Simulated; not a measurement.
# V2Te2Co2, PBE: a self-consistent calculation at fixed positions

Program: an electronic-structure code (development build), plane waves with its own PAW datasets. The cell is a known structure type with other elements put in, at an estimated volume. It was generated, and needn't be a real material.

## Input

Lengths are in Å, energies in eV and positions fractional. Keys for the starting density, mixing and convergence are left out.

```yaml
crystal:
  lattice:
    - [5.112718, 0.0, 0.0]
    - [0.0, 4.926276, 0.0]
    - [0.0, 0.0, 8.623128]
  atoms:
    - { symbol: V, position: [0.0, 0.0, 0.5498] }
    - { symbol: V, position: [0.5, 0.5, 0.4502] }
    - { symbol: Te, position: [0.0, 0.0, 0.0127] }
    - { symbol: Te, position: [0.5, 0.5, 0.9873] }
    - { symbol: Co, position: [0.0, 0.5, 0.2725] }
    - { symbol: Co, position: [0.5, 0.0, 0.7275] }
kpoints:
  mp_grid: { grid: [4, 4, 2], shift: [0.5, 0.5, 0.0] }
magnetization:
  spin_polarized: false
scf:
  occupations: { method: fermi_dirac }
  lower_state_search: "off"
hamiltonian:
  pseudopotentials: { kind: paw }
  xc: pbe
basis:
  ecutwfc: 420
```

## Result

- Free energy: -30023.8736 eV per cell, -5003.9789 eV per atom (its zero depends on the PAW datasets)
- Energy extrapolated to zero smearing: -30023.5682 eV per cell
- Valence electrons: 92
- k-points at the start of the run: 8
- Spin: not polarised

Electrons near each atom are the smooth valence density's integral over a sphere (radii in Å: V 1.40, Te 1.40, Co 1.39). The spheres may overlap, only waves up to 11 Å⁻¹ are summed, and the values aren't ionic charges.

| Atom | Electrons |
|---|---|
| V 1 | 11.35 |
| V 2 | 11.35 |
| Te 3 | 13.81 |
| Te 4 | 13.81 |
| Co 5 | 15.87 |
| Co 6 | 15.87 |

Long-wave Fourier components of the smooth valence density, as its integral over the cell times exp(-iG·r), in electrons:

| h k l | d, Å | Re | Im |
|---|---|---|---|
| 0 0 1 | 8.623 | 1.83 | 0.00 |
| 1 0 1 | 4.398 | 0.00 | -24.5 |
| 1 0 -1 | 4.398 | 0.00 | 24.5 |
| 0 0 2 | 4.312 | 12.2 | 0.00 |
| 0 1 1 | 4.277 | 0.00 | 32.8 |
| 0 1 -1 | 4.277 | 0.00 | -32.8 |
| 1 1 0 | 3.547 | 12.4 | 0.00 |
| 1 -1 0 | 3.547 | 12.4 | 0.00 |
| 1 0 2 | 3.296 | 0.00 | -5.83 |
| 1 0 -2 | 3.296 | 0.00 | 5.83 |
| 1 1 1 | 3.281 | 7.26 | 0.00 |
| 1 1 -1 | 3.281 | 7.26 | 0.00 |
| 1 -1 1 | 3.281 | 7.26 | 0.00 |
| 1 -1 -1 | 3.281 | 7.26 | 0.00 |

This state isn't known to be the ground state.
